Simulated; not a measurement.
# Nb2O4Li2Ta2Se4Pb2, a composed functional: a self-consistent calculation at fixed positions

Program: an electronic-structure code (development build), plane waves with its own PAW datasets. The cell is a stack of two films. It was generated, and needn't be a real material.

## Input

Lengths are in Å, energies in eV and positions fractional. Keys for the starting density, mixing and convergence are left out.

```yaml
crystal:
  lattice:
    - [3.233571, -0.046679, -0.005528]
    - [-1.676288, 4.028534, -0.115634]
    - [-0.037449, -0.629187, 21.738797]
  atoms:
    - { symbol: Nb, position: [0.717471, 0.080771, 0.054602] }
    - { symbol: Nb, position: [0.129152, 0.976085, 0.188024] }
    - { symbol: O, position: [0.313363, 0.370856, 0.018354] }
    - { symbol: O, position: [0.718002, 0.197517, 0.147291] }
    - { symbol: O, position: [0.007692, 0.81318, 0.085185] }
    - { symbol: O, position: [0.499274, 0.737288, 0.217119] }
    - { symbol: Li, position: [0.373722, 0.533651, 0.122528] }
    - { symbol: Li, position: [0.850092, 0.446383, 0.254994] }
    - { symbol: Ta, position: [0.762132, 0.299342, 0.5218] }
    - { symbol: Ta, position: [0.722819, 0.280217, 0.861914] }
    - { symbol: Se, position: [0.40069, 0.611282, 0.457205] }
    - { symbol: Se, position: [0.442831, 0.609805, 0.804895] }
    - { symbol: Se, position: [0.422953, 0.594043, 0.584115] }
    - { symbol: Se, position: [0.43975, 0.63924, 0.941177] }
    - { symbol: Pb, position: [0.381724, 0.619519, 0.345734] }
    - { symbol: Pb, position: [0.484601, 0.603457, 0.69654] }
kpoints:
  mp_grid: { grid: [6, 5, 1], shift: [0.0, 0.0, 0.5] }
magnetization:
  spin_polarized: false
scf:
  occupations: { method: fermi_dirac }
  lower_state_search: "off"
hamiltonian:
  pseudopotentials: { kind: paw }
  xc: { exchange: rpbe, correlation: none }
basis:
  ecutwfc: 420
```

## Result

- Free energy: -76586.1956 eV per cell, -4786.6372 eV per atom (its zero depends on the PAW datasets)
- Energy extrapolated to zero smearing: -76586.0199 eV per cell
- Valence electrons: 174
- k-points at the start of the run: 16
- Spin: not polarised

Electrons near each atom are the smooth valence density's integral over a sphere (radii in Å: Nb 1.40, O 0.95, Li 1.40, Ta 1.40, Se 1.40, Pb 1.40). The spheres may overlap, only waves up to 11 Å⁻¹ are summed, and the values aren't ionic charges.

| Atom | Electrons |
|---|---|
| Nb 1 | 11.69 |
| Nb 2 | 11.84 |
| O 3 | 5.70 |
| O 4 | 5.85 |
| O 5 | 5.80 |
| O 6 | 5.77 |
| Li 7 | 3.38 |
| Li 8 | 3.10 |
| Ta 9 | 11.44 |
| Ta 10 | 11.18 |
| Se 11 | 15.46 |
| Se 12 | 15.56 |
| Se 13 | 15.60 |
| Se 14 | 15.17 |
| Pb 15 | 12.19 |
| Pb 16 | 12.28 |

Long-wave Fourier components of the smooth valence density, as its integral over the cell times exp(-iG·r), in electrons:

| h k l | d, Å | Re | Im |
|---|---|---|---|
| 0 0 1 | 21.710 | 9.21 | 2.11 |
| 0 0 2 | 10.855 | 14.6 | -5.87 |
| 0 0 3 | 7.237 | -23.4 | 1.19 |
| 0 0 4 | 5.428 | -0.20 | -5.15 |
| 0 0 5 | 4.342 | 4.91 | 1.15 |
| 0 1 0 | 3.999 | -45.4 | 26.7 |
| 0 1 -1 | 3.974 | 26.2 | 16.7 |
| 0 1 1 | 3.892 | 20.7 | -35.4 |
| 0 1 -2 | 3.826 | -0.05 | 11.2 |
| 0 1 2 | 3.683 | -13.1 | -29.5 |
| 0 0 6 | 3.618 | 7.43 | -6.71 |
| 0 1 -3 | 3.590 | -5.37 | 17.6 |
| 0 1 3 | 3.416 | -3.95 | 3.17 |
| 0 1 -4 | 3.313 | 10.1 | -3.10 |

This state isn't known to be the ground state.
